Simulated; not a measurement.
# Fe2Cl2O2, r2SCAN: a self-consistent calculation at fixed positions

Program: an electronic-structure code (development build), plane waves with its own PAW datasets. The cell matches entry 1010645 of the Crystallography Open Database, at 0.988 times its volume per atom.

## Input

Lengths are in Å, energies in eV and positions fractional. Keys for the starting density, mixing and convergence are left out.

```yaml
crystal:
  lattice:
    - [3.735134, 0.0, 0.0]
    - [0.0, 7.619673, 0.0]
    - [0.0, 0.0, 3.286918]
  atoms:
    - { symbol: Fe, position: [0.0, 0.097, 0.5] }
    - { symbol: Fe, position: [0.5, 0.903, 0.0] }
    - { symbol: Cl, position: [0.0, 0.305, 0.0] }
    - { symbol: Cl, position: [0.5, 0.695, 0.5] }
    - { symbol: O, position: [0.0, 0.917, 0.0] }
    - { symbol: O, position: [0.5, 0.083, 0.5] }
kpoints:
  mp_grid: { grid: [5, 3, 6], shift: [0.5, 0.0, 0.5] }
magnetization:
  spin_polarized: false
scf:
  occupations: { method: fermi_dirac }
  lower_state_search: "off"
hamiltonian:
  pseudopotentials: { kind: paw }
  xc: r2scan
basis:
  ecutwfc: 500
```

## Result

- Free energy: -12275.9590 eV per cell, -2045.9932 eV per atom (its zero depends on the PAW datasets)
- Energy extrapolated to zero smearing: -12275.8368 eV per cell
- Valence electrons: 58
- k-points at the start of the run: 18
- Spin: not polarised

Electrons near each atom are the smooth valence density's integral over a sphere (radii in Å: Fe 1.40, Cl 1.28, O 0.95). The spheres may overlap, only waves up to 11 Å⁻¹ are summed, and the values aren't ionic charges.

| Atom | Electrons |
|---|---|
| Fe 1 | 16.27 |
| Fe 2 | 16.27 |
| Cl 3 | 6.24 |
| Cl 4 | 6.24 |
| O 5 | 5.70 |
| O 6 | 5.70 |

Long-wave Fourier components of the smooth valence density, as its integral over the cell times exp(-iG·r), in electrons:

| h k l | d, Å | Re | Im |
|---|---|---|---|
| 0 1 0 | 7.620 | 30.1 | 0.00 |
| 0 2 0 | 3.810 | 6.60 | 0.00 |
| 1 1 0 | 3.354 | 0.00 | -16.4 |
| 1 -1 0 | 3.354 | 0.00 | 16.4 |
| 0 1 1 | 3.018 | 0.00 | 10.7 |
| 0 1 -1 | 3.018 | 0.00 | 10.7 |
| 1 2 0 | 2.667 | 0.00 | -9.30 |
| 1 -2 0 | 2.667 | 0.00 | 9.30 |
| 0 3 0 | 2.540 | -0.73 | 0.00 |
| 0 2 1 | 2.489 | 0.00 | 28.7 |
| 0 2 -1 | 2.489 | 0.00 | 28.7 |
| 1 0 1 | 2.467 | -7.46 | 0.00 |
| 1 0 -1 | 2.467 | -7.46 | 0.00 |
| 1 1 1 | 2.348 | -11.0 | 0.00 |

This state isn't known to be the ground state.
